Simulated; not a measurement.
# P6NaMnCs2, r2SCAN with spin-orbit coupling: a self-consistent calculation at fixed positions

Program: an electronic-structure code (development build), plane waves with its own PAW datasets. The cell is a known structure type with other elements put in, then strained and with its atoms displaced. It was generated, and needn't be a real material.

## Input

Lengths are in Å, energies in eV and positions fractional. Keys for the starting density, mixing and convergence are left out.

```yaml
crystal:
  lattice:
    - [-0.008686, 4.66942, 4.684032]
    - [4.585716, -0.001987, 4.677333]
    - [4.585727, 4.662733, -0.001999]
  atoms:
    - { symbol: P, position: [0.785315, 0.201099, 0.224055] }
    - { symbol: P, position: [0.206405, 0.785554, 0.220003] }
    - { symbol: P, position: [0.211146, 0.780878, 0.786181] }
    - { symbol: P, position: [0.786771, 0.220947, 0.782257] }
    - { symbol: P, position: [0.212857, 0.212405, 0.787088] }
    - { symbol: P, position: [0.786708, 0.782745, 0.22162] }
    - { symbol: Na, position: [0.498728, 0.502373, 0.505078] }
    - { symbol: Mn, position: [0.009189, 0.998849, 0.998956] }
    - { symbol: Cs, position: [0.242658, 0.263678, 0.246834] }
    - { symbol: Cs, position: [0.750976, 0.75006, 0.753052] }
kpoints:
  mp_grid: { grid: [4, 4, 4], shift: [0.0, 0.0, 0.5] }
magnetization:
  noncollinear: true
  spin_orbit: true
scf:
  occupations: { method: fermi_dirac }
hamiltonian:
  pseudopotentials: { kind: paw_fr }
  xc: r2scan
basis:
  ecutwfc: 500
```

## Result

- Free energy: -21284.2587 eV per cell, -2128.4259 eV per atom (its zero depends on the PAW datasets)
- Energy extrapolated to zero smearing: -21284.1418 eV per cell
- Valence electrons: 72
- k-points at the start of the run: 32
- Spin: spinor wavefunctions, with every site's spin moment under 0.01 μB

Electrons near each atom are the smooth valence density's integral over a sphere (radii in Å: P 1.39, Na 1.40, Mn 1.40, Cs 1.40). The spheres may overlap, only waves up to 11 Å⁻¹ are summed, and the values aren't ionic charges.

| Atom | Electrons |
|---|---|
| P 1 | 4.79 |
| P 2 | 4.82 |
| P 3 | 4.75 |
| P 4 | 4.60 |
| P 5 | 4.80 |
| P 6 | 4.61 |
| Na 7 | 8.57 |
| Mn 8 | 17.28 |
| Cs 9 | 6.77 |
| Cs 10 | 6.77 |

Long-wave Fourier components of the smooth valence density, as its integral over the cell times exp(-iG·r), in electrons:

| h k l | d, Å | Re | Im |
|---|---|---|---|
| 1 0 0 | 5.373 | 10.7 | -0.74 |
| 0 1 0 | 5.363 | 9.57 | 0.34 |
| 0 0 1 | 5.363 | 9.79 | 0.26 |
| 1 1 1 | 5.359 | 10.3 | -0.21 |
| 1 1 0 | 4.682 | 16.6 | -0.09 |
| 1 0 1 | 4.667 | 16.6 | -1.45 |
| 0 1 1 | 4.590 | 16.6 | -0.12 |
| 2 1 1 | 3.307 | 21.8 | -1.20 |
| 0 1 -1 | 3.304 | 21.6 | 0.09 |
| 1 0 -1 | 3.281 | 21.5 | -0.46 |
| 1 -1 0 | 3.276 | 21.6 | -0.18 |
| 1 2 1 | 3.275 | 21.6 | -1.72 |
| 1 1 2 | 3.269 | 21.5 | -1.19 |
| 2 1 0 | 2.820 | 3.21 | -1.14 |

A later search on this cell and these settings reached a state 27 meV per atom lower, so the state above isn't the ground state.
